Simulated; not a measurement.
# LaCuGa3, a composed functional: a self-consistent calculation at fixed positions

Program: an electronic-structure code (development build), plane waves with its own PAW datasets. The cell is strained, with displaced atoms. It was generated, and needn't be a real material.

## Input

Lengths are in Å, energies in eV and positions fractional. Keys for the starting density, mixing and convergence are left out.

```yaml
crystal:
  lattice:
    - [-0.022661, 4.341724, -0.009535]
    - [4.27105, -0.022661, 0.065547]
    - [2.044257, 2.171159, -5.210329]
  atoms:
    - { symbol: La, position: [0.143111, 0.121215, 0.767414] }
    - { symbol: Cu, position: [0.515036, 0.563424, 0.93874] }
    - { symbol: Ga, position: [0.922354, 0.377013, 0.22432] }
    - { symbol: Ga, position: [0.401, 0.911304, 0.228102] }
    - { symbol: Ga, position: [0.831455, 0.767568, 0.471368] }
kpoints:
  mp_grid: { grid: [5, 5, 4], shift: [0.0, 0.5, 0.0] }
magnetization:
  spin_polarized: false
scf:
  occupations: { method: cold, width: 0.0855 }
  lower_state_search: "off"
hamiltonian:
  pseudopotentials: { kind: paw }
  xc: { exchange: r2scan, correlation: pbe }
basis:
  ecutwfc: 500
```

## Result

- Free energy: -24265.9847 eV per cell, -4853.1969 eV per atom (its zero depends on the PAW datasets)
- Energy extrapolated to zero smearing: -24265.9850 eV per cell
- Valence electrons: 69
- k-points at the start of the run: 51
- Spin: not polarised

Electrons near each atom are the smooth valence density's integral over a sphere (radii in Å: La 1.40, Cu 1.40, Ga 1.40). The spheres may overlap, only waves up to 11 Å⁻¹ are summed, and the values aren't ionic charges.

| Atom | Electrons |
|---|---|
| La 1 | 8.20 |
| Cu 2 | 18.68 |
| Ga 3 | 12.17 |
| Ga 4 | 12.17 |
| Ga 5 | 12.37 |

Long-wave Fourier components of the smooth valence density, as its integral over the cell times exp(-iG·r), in electrons:

| h k l | d, Å | Re | Im |
|---|---|---|---|
| 0 0 1 | 5.237 | 9.12 | -10.4 |
| 1 0 1 | 4.016 | -14.9 | -12.2 |
| 1 0 0 | 4.005 | -6.64 | 4.84 |
| 0 1 0 | 3.996 | -8.17 | 10.9 |
| 0 1 1 | 3.912 | -12.7 | -8.22 |
| 1 -1 0 | 3.060 | 8.44 | 2.26 |
| 1 1 1 | 3.028 | 8.75 | -2.63 |
| 0 1 -1 | 2.744 | -13.0 | -0.30 |
| 1 0 2 | 2.726 | -11.5 | 3.26 |
| 1 0 -1 | 2.715 | -18.9 | -1.98 |
| 1 -1 1 | 2.671 | 2.38 | 30.5 |
| 0 1 2 | 2.663 | -18.5 | 7.11 |
| 1 1 0 | 2.643 | -0.90 | -20.4 |
| 0 0 2 | 2.618 | -1.21 | 8.18 |

This state isn't known to be the ground state.
